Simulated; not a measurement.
# NH, r2SCAN: a self-consistent calculation at fixed positions

Program: an electronic-structure code (development build), plane waves with its own PAW datasets. The system is an isolated atom, molecule or cluster in a periodic box.

## Input

Lengths are in Å, energies in eV and positions fractional. Keys for the starting density, mixing and convergence are left out.

```yaml
crystal:
  lattice:
    - [10.271938, 0.0, 0.0]
    - [0.0, 9.789871, 0.0]
    - [0.0, 0.0, 10.058268]
  atoms:
    - { symbol: "N", position: [0.541688485, 0.511993205, 0.529655112], spin: 2.0 }
    - { symbol: H, position: [0.458311515, 0.488006795, 0.470344888] }
kpoints:
  mp_grid: { grid: [1, 1, 1], shift: [0.0, 0.0, 0.0] }
magnetization:
  spin_polarized: true
scf:
  occupations: { method: fermi_dirac, width: 0.0811 }
hamiltonian:
  pseudopotentials: { kind: paw }
  xc: r2scan
basis:
  ecutwfc: 500
```

## Result

- Free energy: -397.2903 eV per cell, -198.6451 eV per atom (its zero depends on the PAW datasets)
- Energy extrapolated to zero smearing: -397.2903 eV per cell
- Valence electrons: 6
- k-points at the start of the run: 1
- Spin: collinear
- Total spin moment of the cell: about 2.0 μB

Electrons near each atom are the smooth valence density's integral over a sphere (radii in Å: N 1.02, H 0.66). The spheres may overlap, only waves up to 11 Å⁻¹ are summed, and the values aren't ionic charges. The spin moments are the program's own, from other spheres that don't overlap.

| Atom | Electrons | Spin moment, μB |
|---|---|---|
| N 1 | 4.46 | 0.56 |
| H 2 | 0.89 | -0.01 |

Long-wave Fourier components of the smooth valence density, as its integral over the cell times exp(-iG·r), in electrons:

| h k l | d, Å | Re | Im |
|---|---|---|---|
| 1 0 0 | 10.272 | -5.55 | 1.13 |
| 0 0 1 | 10.058 | -5.64 | 0.81 |
| 0 1 0 | 9.790 | -5.72 | 0.33 |
| 1 0 1 | 7.187 | 4.93 | -1.80 |
| 1 0 -1 | 7.187 | 5.51 | -0.32 |
| 1 1 0 | 7.087 | 5.18 | -1.38 |
| 1 -1 0 | 7.087 | 5.41 | -0.77 |
| 0 1 1 | 7.016 | 5.30 | -1.08 |
| 0 1 -1 | 7.016 | 5.47 | 0.46 |
| 1 1 1 | 5.793 | -4.53 | 1.97 |
| 1 1 -1 | 5.793 | -5.23 | 0.60 |
| 1 -1 1 | 5.793 | -4.90 | 1.45 |
| 1 -1 -1 | 5.793 | -5.29 | 0.00 |
| 2 0 0 | 5.136 | 4.38 | -1.90 |

This state isn't known to be the ground state.
